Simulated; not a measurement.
# Sm2Ge4, a composed functional: a self-consistent calculation at fixed positions

Program: an electronic-structure code (development build), plane waves with its own PAW datasets. The cell is a known structure type with other elements put in, at an estimated volume. It was generated, and needn't be a real material.

## Input

Lengths are in Å, energies in eV and positions fractional. Keys for the starting density, mixing and convergence are left out.

```yaml
crystal:
  lattice:
    - [5.720747, 0.0, 0.0]
    - [0.0, 6.543735, 0.0]
    - [0.0, 0.0, 3.184864]
  atoms:
    - { symbol: Sm, position: [0.0, 0.0, 0.0] }
    - { symbol: Sm, position: [0.5, 0.5, 0.5] }
    - { symbol: Ge, position: [0.1701, 0.3671, 0.0] }
    - { symbol: Ge, position: [0.8299, 0.6329, 0.0] }
    - { symbol: Ge, position: [0.6701, 0.1329, 0.5] }
    - { symbol: Ge, position: [0.3299, 0.8671, 0.5] }
kpoints:
  mp_grid: { grid: [3, 3, 6], shift: [0.0, 0.5, 0.5] }
magnetization:
  spin_polarized: false
scf:
  occupations: { method: gaussian, width: 0.0143 }
  lower_state_search: "off"
hamiltonian:
  pseudopotentials: { kind: paw }
  xc: { exchange: { pbe: 0.77, slater: 0.23 }, correlation: lda }
basis:
  ecutwfc: 420
```

## Result

- Free energy: -33712.3082 eV per cell, -5618.7180 eV per atom (its zero depends on the PAW datasets)
- Energy extrapolated to zero smearing: -33712.3067 eV per cell
- Valence electrons: 88
- k-points at the start of the run: 12
- Spin: not polarised

Electrons near each atom are the smooth valence density's integral over a sphere (radii in Å: Sm 1.40, Ge 1.40). The spheres may overlap, only waves up to 11 Å⁻¹ are summed, and the values aren't ionic charges.

| Atom | Electrons |
|---|---|
| Sm 1 | 14.37 |
| Sm 2 | 14.37 |
| Ge 3 | 13.19 |
| Ge 4 | 13.19 |
| Ge 5 | 13.19 |
| Ge 6 | 13.19 |

Long-wave Fourier components of the smooth valence density, as its integral over the cell times exp(-iG·r), in electrons:

| h k l | d, Å | Re | Im |
|---|---|---|---|
| 1 1 0 | 4.307 | 8.33 | 0.00 |
| 1 -1 0 | 4.307 | 8.33 | 0.00 |
| 0 2 0 | 3.272 | 14.8 | 0.00 |
| 0 1 1 | 2.864 | -8.84 | 0.00 |
| 0 1 -1 | 2.864 | -8.84 | 0.00 |
| 2 0 0 | 2.860 | -3.76 | 0.00 |
| 1 2 0 | 2.840 | 32.8 | 0.00 |
| 1 -2 0 | 2.840 | -32.8 | 0.00 |
| 1 0 1 | 2.783 | 33.9 | 0.00 |
| 1 0 -1 | 2.783 | 33.9 | 0.00 |
| 2 1 0 | 2.621 | -22.3 | 0.00 |
| 2 -1 0 | 2.621 | 22.3 | 0.00 |
| 1 1 1 | 2.561 | -22.9 | 0.00 |
| 1 1 -1 | 2.561 | -22.9 | 0.00 |

This state isn't known to be the ground state.
